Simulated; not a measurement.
# Cu4Al4O8, PBE +U: a self-consistent calculation at fixed positions

Program: an electronic-structure code (development build), plane waves with its own PAW datasets. The cell matches entry 1531583 of the Crystallography Open Database, at 0.960 times its volume per atom.

## Input

Lengths are in Å, energies in eV and positions fractional. Keys for the starting density, mixing and convergence are left out.

```yaml
crystal:
  lattice:
    - [1.39066515, 2.40870703, 0.0]
    - [-1.39066515, 2.40870703, 11.12206531]
    - [2.7813303, 0.0, 11.12206531]
  atoms:
    - { symbol: Cu, position: [0.375, 0.2917, 0.9583] }
    - { symbol: Cu, position: [0.875, 0.7917, 0.4583] }
    - { symbol: Cu, position: [0.12495, 0.20835, 0.54165] }
    - { symbol: Cu, position: [0.62495, 0.70835, 0.04165] }
    - { symbol: Al, position: [0.0, 0.0, 0.0] }
    - { symbol: Al, position: [0.5, 0.5, 0.5] }
    - { symbol: Al, position: [0.25, 0.75, 0.75] }
    - { symbol: Al, position: [0.75, 0.25, 0.25] }
    - { symbol: O, position: [0.45785, 0.20885, 0.87545] }
    - { symbol: O, position: [0.95785, 0.70885, 0.37545] }
    - { symbol: O, position: [0.2078, 0.1255, 0.4588] }
    - { symbol: O, position: [0.7078, 0.6255, 0.9588] }
    - { symbol: O, position: [0.29215, 0.37455, 0.04115] }
    - { symbol: O, position: [0.79215, 0.87455, 0.54115] }
    - { symbol: O, position: [0.0422, 0.2912, 0.6245] }
    - { symbol: O, position: [0.5422, 0.7912, 0.1245] }
kpoints:
  mp_grid: { grid: [6, 4, 4], shift: [0.0, 0.5, 0.5] }
magnetization:
  spin_polarized: true
scf:
  occupations: { method: fermi_dirac }
hamiltonian:
  pseudopotentials: { kind: paw }
  xc: pbe
  hubbard:
    projectors: all-electron-ortho-atomic
    sites: [{ species: Cu, l: d, u: 4.7, j: 0.73 }]
basis:
  ecutwfc: 420
```

## Result

- Free energy: -33200.1612 eV per cell, -2075.0101 eV per atom (its zero depends on the PAW datasets)
- Energy extrapolated to zero smearing: -33200.1612 eV per cell
- Valence electrons: 136
- k-points at the start of the run: 48
- Spin: collinear, with every site's spin moment under 0.01 μB

Electrons near each atom are the smooth valence density's integral over a sphere (radii in Å: Cu 1.40, Al 1.40, O 0.95). The spheres may overlap, only waves up to 11 Å⁻¹ are summed, and the values aren't ionic charges.

| Atom | Electrons |
|---|---|
| Cu 1 | 19.10 |
| Cu 2 | 19.10 |
| Cu 3 | 19.10 |
| Cu 4 | 19.10 |
| Al 5 | 4.59 |
| Al 6 | 4.59 |
| Al 7 | 4.59 |
| Al 8 | 4.59 |
| O 9 | 5.92 |
| O 10 | 5.92 |
| O 11 | 5.92 |
| O 12 | 5.92 |
| O 13 | 5.92 |
| O 14 | 5.92 |
| O 15 | 5.92 |
| O 16 | 5.92 |

Long-wave Fourier components of the smooth valence density, as its integral over the cell times exp(-iG·r), in electrons:

| h k l | d, Å | Re | Im |
|---|---|---|---|
| 0 2 2 | 5.561 | -40.5 | 0.00 |
| 0 4 4 | 2.780 | 40.1 | 0.00 |
| 1 1 0 | 2.409 | -40.7 | 0.00 |
| 0 1 -1 | 2.409 | -40.8 | 0.01 |
| 1 0 1 | 2.409 | -40.7 | -0.01 |
| 1 2 1 | 2.354 | 57.3 | 0.00 |
| 1 0 -1 | 2.354 | -57.3 | 0.00 |
| 1 1 2 | 2.354 | -57.3 | -0.01 |
| 0 2 0 | 2.354 | -57.3 | 0.02 |
| 0 0 2 | 2.354 | 57.3 | 0.02 |
| 1 -1 0 | 2.354 | 57.3 | 0.02 |
| 1 3 2 | 2.210 | 17.7 | 0.00 |
| 1 -1 -2 | 2.210 | 17.7 | 0.00 |
| 1 2 3 | 2.210 | 17.7 | 0.01 |

This state isn't known to be the ground state.
